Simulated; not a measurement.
# CrS2Li, HSE06: a self-consistent calculation at fixed positions

Program: an electronic-structure code (development build), plane waves with its own PAW datasets. The cell matches entry 4344371 of the Crystallography Open Database, at 0.993 times its volume per atom.

## Input

Lengths are in Å, energies in eV and positions fractional. Keys for the starting density, mixing and convergence are left out.

```yaml
crystal:
  lattice:
    - [3.44782033, 0.0, 0.0]
    - [-1.72391016, 2.98589621, 0.0]
    - [0.0, 0.0, 6.00575185]
  atoms:
    - { symbol: Cr, position: [0.0, 0.0, 0.0], spin: 3.0 }
    - { symbol: S, position: [0.3333, 0.6667, 0.2247] }
    - { symbol: S, position: [0.6667, 0.3333, 0.7753] }
    - { symbol: Li, position: [0.0, 0.0, 0.5] }
kpoints:
  mp_grid: { grid: [4, 4, 2], shift: [0, 0, 0] }
magnetization:
  spin_polarized: true
scf:
  occupations: { method: fermi_dirac, width: 0.0119 }
hamiltonian:
  pseudopotentials: { kind: paw }
  xc: hse06
basis:
  ecutwfc: 420
```

## Result

The hybrid ran on the mesh above. Its free energy and density were then corrected to a 6×6×3 mesh, by adding the change that a PBE run showed between the two meshes.

- Free energy: -5391.5625 eV per cell, -1347.8906 eV per atom (its zero depends on the PAW datasets)
- Valence electrons: 29
- k-points at the start of the run: 14
- Spin: collinear
- Total spin moment of the cell: about 3.0 μB

Electrons near each atom are the smooth valence density's integral over a sphere (radii in Å: Cr 1.40, S 1.32, Li 1.40). The spheres may overlap, only waves up to 11 Å⁻¹ are summed, and the values aren't ionic charges. The spin moments are the program's own, from other spheres that don't overlap.

| Atom | Electrons | Spin moment, μB |
|---|---|---|
| Cr 1 | 13.41 | 2.82 |
| S 2 | 5.50 | -0.07 |
| S 3 | 5.50 | -0.07 |
| Li 4 | 2.77 | 0.00 |

Long-wave Fourier components of the smooth valence density, as its integral over the cell times exp(-iG·r), in electrons:

| h k l | d, Å | Re | Im |
|---|---|---|---|
| 0 0 1 | 6.006 | 11.4 | 0.00 |
| 0 0 2 | 3.003 | 6.08 | 0.00 |
| 1 -1 0 | 2.986 | 8.48 | 0.00 |
| 1 0 0 | 2.986 | 8.48 | 0.00 |
| 0 1 0 | 2.986 | 8.48 | 0.00 |
| 1 -1 1 | 2.674 | 10.2 | 0.00 |
| 1 -1 -1 | 2.674 | 2.89 | 0.00 |
| 1 0 1 | 2.674 | 2.89 | 0.00 |
| 1 0 -1 | 2.674 | 10.2 | 0.00 |
| 0 1 1 | 2.674 | 10.2 | 0.00 |
| 0 1 -1 | 2.674 | 2.89 | 0.00 |
| 1 -1 2 | 2.117 | 10.1 | 0.00 |
| 1 -1 -2 | 2.117 | 8.91 | 0.00 |
| 1 0 2 | 2.117 | 8.91 | 0.00 |

This state isn't known to be the ground state. A hybrid can settle in a wrong state on a partly filled d or f shell, so these values are doubtful.
